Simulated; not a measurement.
# Th2Mg4, r2SCAN: a self-consistent calculation at fixed positions

Program: an electronic-structure code (development build), plane waves with its own PAW datasets. The cell is strained, with displaced atoms. It was generated, and needn't be a real material.

## Input

Lengths are in Å, energies in eV and positions fractional. Keys for the starting density, mixing and convergence are left out.

```yaml
crystal:
  lattice:
    - [-0.010575, 4.26129, 4.254959]
    - [4.254731, -0.004822, 4.249206]
    - [4.255543, 4.256349, -0.005634]
  atoms:
    - { symbol: Th, position: [0.0046, 0.985223, 0.998344] }
    - { symbol: Th, position: [0.247451, 0.234166, 0.264151] }
    - { symbol: Mg, position: [0.619765, 0.62962, 0.633993] }
    - { symbol: Mg, position: [0.122108, 0.627414, 0.620018] }
    - { symbol: Mg, position: [0.629133, 0.625285, 0.119848] }
    - { symbol: Mg, position: [0.626821, 0.105736, 0.624902] }
kpoints:
  mp_grid: { grid: [4, 4, 4], shift: [0.0, 0.5, 0.0] }
magnetization:
  spin_polarized: false
scf:
  occupations: { method: fermi_dirac, width: 0.0291 }
  lower_state_search: "off"
hamiltonian:
  pseudopotentials: { kind: paw }
  xc: r2scan
basis:
  ecutwfc: 500
```

## Result

- Free energy: -34194.6786 eV per cell, -5699.1131 eV per atom (its zero depends on the PAW datasets)
- Energy extrapolated to zero smearing: -34194.6734 eV per cell
- Valence electrons: 64
- k-points at the start of the run: 32
- Spin: not polarised

Electrons near each atom are the smooth valence density's integral over a sphere (radii in Å: Th 1.40, Mg 1.40). The spheres may overlap, only waves up to 11 Å⁻¹ are summed, and the values aren't ionic charges.

| Atom | Electrons |
|---|---|
| Th 1 | 8.46 |
| Th 2 | 8.46 |
| Mg 3 | 9.00 |
| Mg 4 | 8.99 |
| Mg 5 | 8.99 |
| Mg 6 | 9.00 |

Long-wave Fourier components of the smooth valence density, as its integral over the cell times exp(-iG·r), in electrons:

| h k l | d, Å | Re | Im |
|---|---|---|---|
| 1 0 0 | 4.926 | -4.28 | 4.46 |
| 0 0 1 | 4.918 | -4.88 | 5.01 |
| 0 1 0 | 4.917 | -2.85 | 6.36 |
| 1 1 1 | 4.910 | -3.52 | -5.19 |
| 1 0 1 | 4.261 | -0.72 | 0.36 |
| 0 1 1 | 4.260 | -1.85 | 0.58 |
| 1 1 0 | 4.255 | -1.08 | -0.40 |
| 1 -1 0 | 3.016 | 7.39 | 0.21 |
| 1 0 -1 | 3.015 | 7.33 | 1.30 |
| 2 1 1 | 3.011 | 7.33 | 0.64 |
| 0 1 -1 | 3.011 | 7.33 | 0.25 |
| 1 1 2 | 3.009 | 7.31 | 1.85 |
| 1 2 1 | 3.007 | 7.47 | 0.18 |
| 1 -1 -1 | 2.572 | 13.3 | 10.2 |

This state isn't known to be the ground state.
